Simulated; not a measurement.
# Hg8I4O4, PBE: a self-consistent calculation at fixed positions

Program: an electronic-structure code (development build), plane waves with its own PAW datasets. The cell is a slab in vacuum. It was generated, and needn't be a real material.

## Input

Lengths are in Å, energies in eV and positions fractional. Keys for the starting density, mixing and convergence are left out.

```yaml
crystal:
  lattice:
    - [7.152701, 0.0, 0.0]
    - [-3.462672, 9.065054, 0.0]
    - [0.0, 0.0, 21.56787713]
  atoms:
    - { symbol: Hg, position: [0.779341, 0.863883, 0.37987722] }
    - { symbol: Hg, position: [0.892065, 0.127008, 0.35692135] }
    - { symbol: Hg, position: [0.301631, 0.228435, 0.51792245] }
    - { symbol: Hg, position: [0.173395, 0.949858, 0.53295875] }
    - { symbol: Hg, position: [0.377873, 0.509676, 0.38399966] }
    - { symbol: Hg, position: [0.849319, 0.510929, 0.35184647] }
    - { symbol: Hg, position: [0.704135, 0.582296, 0.52528156] }
    - { symbol: Hg, position: [0.225933, 0.580998, 0.5345843] }
    - { symbol: I, position: [0.447685, 0.207787, 0.35196631] }
    - { symbol: I, position: [0.244807, 0.79463, 0.38736338] }
    - { symbol: I, position: [0.594613, 0.847114, 0.55311678] }
    - { symbol: I, position: [0.810297, 0.297743, 0.5045928] }
    - { symbol: O, position: [0.688202, 0.642298, 0.39809793] }
    - { symbol: O, position: [0.14386, 0.516115, 0.64815353] }
    - { symbol: O, position: [0.373992, 0.443766, 0.49548019] }
    - { symbol: O, position: [0.003843, 0.704719, 0.5488718] }
kpoints:
  mp_grid: { grid: [3, 2, 1], shift: [0.0, 0.5, 0.0] }
magnetization:
  spin_polarized: false
scf:
  occupations: { method: fermi_dirac }
hamiltonian:
  pseudopotentials: { kind: paw }
  xc: pbe
basis:
  ecutwfc: 420
efield:
  axis: 3
  dipole_correction: true
```

## Result

- Free energy: -142816.5952 eV per cell, -8926.0372 eV per atom (its zero depends on the PAW datasets)
- Energy extrapolated to zero smearing: -142816.3726 eV per cell
- Valence electrons: 252
- k-points at the start of the run: 3
- Spin: not polarised

Electrons near each atom are the smooth valence density's integral over a sphere (radii in Å: Hg 1.40, I 1.40, O 0.95). The spheres may overlap, only waves up to 11 Å⁻¹ are summed, and the values aren't ionic charges.

| Atom | Electrons |
|---|---|
| Hg 1 | 18.67 |
| Hg 2 | 18.53 |
| Hg 3 | 18.65 |
| Hg 4 | 18.51 |
| Hg 5 | 18.42 |
| Hg 6 | 18.42 |
| Hg 7 | 18.46 |
| Hg 8 | 18.45 |
| I 9 | 14.99 |
| I 10 | 15.00 |
| I 11 | 15.03 |
| I 12 | 15.02 |
| O 13 | 5.56 |
| O 14 | 5.17 |
| O 15 | 5.58 |
| O 16 | 5.47 |

Long-wave Fourier components of the smooth valence density, as its integral over the cell times exp(-iG·r), in electrons:

| h k l | d, Å | Re | Im |
|---|---|---|---|
| 0 0 1 | 21.568 | -207 | -59.8 |
| 0 0 2 | 10.784 | 103 | 66.6 |
| 0 1 0 | 9.065 | -28.1 | 15.3 |
| 0 1 1 | 8.357 | 16.5 | -15.3 |
| 0 1 -1 | 8.357 | 31.0 | -16.0 |
| 0 0 3 | 7.189 | -9.75 | -10.5 |
| 0 1 2 | 6.939 | -6.56 | 11.5 |
| 0 1 -2 | 6.939 | -21.7 | 14.4 |
| 1 0 0 | 6.682 | -2.52 | -3.39 |
| 1 -1 0 | 6.625 | 16.7 | -3.04 |
| 1 0 1 | 6.383 | 24.7 | 9.57 |
| 1 0 -1 | 6.383 | -15.4 | 7.28 |
| 1 -1 1 | 6.333 | -18.7 | -5.41 |
| 1 -1 -1 | 6.333 | -13.6 | 13.2 |

This state isn't known to be the ground state.
